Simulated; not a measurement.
# Cd2Te2, HSE06 with spin-orbit coupling: a self-consistent calculation at fixed positions

Program: an electronic-structure code (development build), plane waves with its own PAW datasets. The cell is strained, with displaced atoms. It was generated, and needn't be a real material.

## Input

Lengths are in Å, energies in eV and positions fractional. Keys for the starting density, mixing and convergence are left out.

```yaml
crystal:
  lattice:
    - [-3.271072, 0.00275, 3.25346]
    - [3.301995, 0.023631, 3.284383]
    - [0.02088, 6.600172, 0.026381]
  atoms:
    - { symbol: Cd, position: [0.042219, 0.9661, 0.96488] }
    - { symbol: Cd, position: [0.493178, 0.531447, 0.467457] }
    - { symbol: Te, position: [0.003652, 0.493906, 0.272053] }
    - { symbol: Te, position: [0.517938, 0.015761, 0.73687] }
kpoints:
  mp_grid: { grid: [2, 2, 2], shift: [0, 0, 0] }
magnetization:
  noncollinear: true
  spin_orbit: true
scf:
  occupations: { method: fermi_dirac }
hamiltonian:
  pseudopotentials: { kind: paw_fr }
  xc: hse06
basis:
  ecutwfc: 420
```

## Result

The hybrid ran on the mesh above. Its free energy and density were then corrected to a 4×4×3 mesh, by adding the change that a PBE run showed between the two meshes.

- Free energy: -30480.9059 eV per cell, -7620.2265 eV per atom (its zero depends on the PAW datasets)
- Valence electrons: 72
- k-points at the start of the run: 8
- Spin: spinor wavefunctions, with every site's spin moment under 0.01 μB

Electrons near each atom are the smooth valence density's integral over a sphere (radii in Å: Cd 1.40, Te 1.40). The spheres may overlap, only waves up to 11 Å⁻¹ are summed, and the values aren't ionic charges.

| Atom | Electrons |
|---|---|
| Cd 1 | 18.64 |
| Cd 2 | 18.77 |
| Te 3 | 14.22 |
| Te 4 | 14.19 |

Long-wave Fourier components of the smooth valence density, as its integral over the cell times exp(-iG·r), in electrons:

| h k l | d, Å | Re | Im |
|---|---|---|---|
| 0 0 1 | 6.600 | -3.18 | 0.36 |
| 0 1 0 | 4.657 | -0.10 | 5.05 |
| 1 0 0 | 4.614 | -0.48 | -3.93 |
| 0 1 1 | 3.823 | 30.6 | 29.1 |
| 0 1 -1 | 3.787 | 29.3 | -28.2 |
| 1 0 1 | 3.783 | 27.9 | -19.3 |
| 1 0 -1 | 3.779 | 29.5 | 12.6 |
| 0 0 2 | 3.300 | 6.14 | 12.9 |
| 1 -1 0 | 3.286 | 6.18 | -2.41 |
| 1 1 0 | 3.269 | 8.20 | -0.96 |
| 1 -1 -1 | 2.949 | -1.52 | -9.05 |
| 1 1 1 | 2.938 | -0.20 | 1.56 |
| 1 -1 1 | 2.934 | 3.31 | -9.23 |
| 1 1 -1 | 2.920 | 4.38 | 0.79 |

This state isn't known to be the ground state.
